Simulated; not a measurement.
# F6Mo2, BLYP: a self-consistent calculation at fixed positions

Program: an electronic-structure code (development build), plane waves with its own PAW datasets. The cell matches entry 4124659 of the Crystallography Open Database, at 1.014 times its volume per atom.

## Input

Lengths are in Å, energies in eV and positions fractional. Keys for the starting density, mixing and convergence are left out.

```yaml
crystal:
  lattice:
    - [5.69227987, 0.0, 0.0]
    - [3.28770855, 4.6468333, 0.0]
    - [3.28770855, 1.70127437, 4.3242038]
  atoms:
    - { symbol: F, position: [0.88, 0.62, 0.25] }
    - { symbol: F, position: [0.25, 0.88, 0.62] }
    - { symbol: F, position: [0.62, 0.25, 0.88] }
    - { symbol: F, position: [0.12, 0.38, 0.75] }
    - { symbol: F, position: [0.75, 0.12, 0.38] }
    - { symbol: F, position: [0.38, 0.75, 0.12] }
    - { symbol: Mo, position: [0.0, 0.0, 0.0], spin: 2.0 }
    - { symbol: Mo, position: [0.5, 0.5, 0.5], spin: -2.0 }
kpoints:
  mp_grid: { grid: [4, 4, 4], shift: [0.5, 0.5, 0.5] }
magnetization:
  spin_polarized: true
scf:
  occupations: { method: fermi_dirac }
hamiltonian:
  pseudopotentials: { kind: paw }
  xc: blyp
basis:
  ecutwfc: 420
```

## Result

- Free energy: -14805.4431 eV per cell, -1850.6804 eV per atom (its zero depends on the PAW datasets)
- Energy extrapolated to zero smearing: -14805.4426 eV per cell
- Valence electrons: 70
- k-points at the start of the run: 12
- Spin: collinear
- Total spin moment of the cell: about 0.0 μB

Electrons near each atom are the smooth valence density's integral over a sphere (radii in Å: F 0.96, Mo 1.40). The spheres may overlap, only waves up to 11 Å⁻¹ are summed, and the values aren't ionic charges. The spin moments are the program's own, from other spheres that don't overlap.

| Atom | Electrons | Spin moment, μB |
|---|---|---|
| F 1 | 6.75 | 0.00 |
| F 2 | 6.75 | 0.00 |
| F 3 | 6.75 | 0.00 |
| F 4 | 6.75 | 0.00 |
| F 5 | 6.75 | 0.00 |
| F 6 | 6.75 | 0.00 |
| Mo 7 | 12.72 | 1.59 |
| Mo 8 | 12.72 | -1.59 |

Long-wave Fourier components of the smooth valence density, as its integral over the cell times exp(-iG·r), in electrons:

| h k l | d, Å | Re | Im |
|---|---|---|---|
| 1 0 1 | 3.841 | 23.0 | 0.00 |
| 1 1 0 | 3.841 | 23.0 | 0.00 |
| 0 1 1 | 3.841 | 23.0 | 0.00 |
| 2 1 1 | 2.828 | 10.5 | 0.00 |
| 1 1 2 | 2.828 | 10.5 | 0.00 |
| 1 2 1 | 2.828 | 10.5 | 0.00 |
| 0 1 -1 | 2.616 | -1.16 | 0.00 |
| 1 0 -1 | 2.616 | -1.16 | 0.00 |
| 1 -1 0 | 2.616 | -1.16 | 0.00 |
| 2 2 2 | 2.412 | -16.5 | 0.00 |
| 2 0 1 | 2.300 | 22.4 | 0.00 |
| 2 1 0 | 2.300 | -22.4 | 0.00 |
| 0 1 2 | 2.300 | 22.4 | 0.00 |
| 0 2 1 | 2.300 | -22.4 | 0.00 |

This state isn't known to be the ground state.
